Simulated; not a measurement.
# EuF6Te2K, PBE +U: a self-consistent calculation at fixed positions

Program: an electronic-structure code (development build), plane waves with its own PAW datasets. The cell is a known structure type with other elements put in, at an estimated volume. It was generated, and needn't be a real material.

## Input

Lengths are in Å, energies in eV and positions fractional. Keys for the starting density, mixing and convergence are left out.

```yaml
crystal:
  lattice:
    - [0.0, 4.39685304, 4.39685304]
    - [4.39685304, 0.0, 4.39685304]
    - [4.39685304, 4.39685304, 0.0]
  atoms:
    - { symbol: Eu, position: [0.0, 0.0, 0.0], spin: 7.0 }
    - { symbol: F, position: [0.7843, 0.2157, 0.2157] }
    - { symbol: F, position: [0.2157, 0.7843, 0.2157] }
    - { symbol: F, position: [0.2157, 0.7843, 0.7843] }
    - { symbol: F, position: [0.7843, 0.2157, 0.7843] }
    - { symbol: F, position: [0.2157, 0.2157, 0.7843] }
    - { symbol: F, position: [0.7843, 0.7843, 0.2157] }
    - { symbol: Te, position: [0.25, 0.25, 0.25] }
    - { symbol: Te, position: [0.75, 0.75, 0.75] }
    - { symbol: K, position: [0.5, 0.5, 0.5] }
kpoints:
  mp_grid: { grid: [4, 4, 4], shift: [0.0, 0.0, 0.0] }
magnetization:
  spin_polarized: true
scf:
  occupations: { method: fermi_dirac }
hamiltonian:
  pseudopotentials: { kind: paw }
  xc: pbe
  hubbard:
    projectors: all-electron-ortho-atomic
    sites: [{ species: Eu, l: f, u_eff: 2.68 }]
basis:
  ecutwfc: 420
```

## Result

- Free energy: -29109.9993 eV per cell, -2910.9999 eV per atom (its zero depends on the PAW datasets)
- Energy extrapolated to zero smearing: -29109.9087 eV per cell
- Valence electrons: 100
- k-points at the start of the run: 36 (the crystal's symmetry wasn't imposed)
- Spin: collinear
- Total spin moment of the cell: about 5.4 μB

Electrons near each atom are the smooth valence density's integral over a sphere (radii in Å: Eu 1.40, F 0.96, Te 1.40, K 1.40). The spheres may overlap, only waves up to 11 Å⁻¹ are summed, and the values aren't ionic charges. The spin moments are the program's own, from other spheres that don't overlap.

| Atom | Electrons | Spin moment, μB |
|---|---|---|
| Eu 1 | 16.65 | 5.15 |
| F 2 | 6.81 | 0.00 |
| F 3 | 6.80 | -0.03 |
| F 4 | 6.81 | 0.00 |
| F 5 | 6.80 | -0.03 |
| F 6 | 6.80 | -0.03 |
| F 7 | 6.80 | -0.03 |
| Te 8 | 13.74 | -1.51 |
| Te 9 | 13.74 | 1.50 |
| K 10 | 7.95 | 0.00 |

Eigenvalues of the Hubbard occupation matrices (spin up; spin down):

- Eu 1 4f: 0.17 0.56 0.99 1.00 1.00 1.00 1.00; 0.00 0.02 0.02 0.02 0.07 0.07 0.07

Long-wave Fourier components of the smooth valence density, as its integral over the cell times exp(-iG·r), in electrons:

| h k l | d, Å | Re | Im |
|---|---|---|---|
| 0 0 1 | 5.077 | 14.6 | 0.00 |
| 0 1 0 | 5.077 | 14.6 | 0.00 |
| 1 0 0 | 5.077 | 14.6 | 0.00 |
| 1 1 1 | 5.077 | 14.6 | 0.00 |
| 0 1 1 | 4.397 | 8.94 | 0.00 |
| 1 0 1 | 4.397 | 8.99 | 0.00 |
| 1 1 0 | 4.397 | 8.99 | 0.00 |
| 0 1 -1 | 3.109 | 25.2 | 0.00 |
| 1 0 -1 | 3.109 | 25.1 | 0.00 |
| 1 1 2 | 3.109 | 25.1 | 0.00 |
| 1 -1 0 | 3.109 | 25.1 | 0.00 |
| 1 2 1 | 3.109 | 25.1 | 0.00 |
| 2 1 1 | 3.109 | 25.2 | 0.00 |
| 0 1 2 | 2.651 | 2.22 | 0.00 |

This state isn't known to be the ground state.
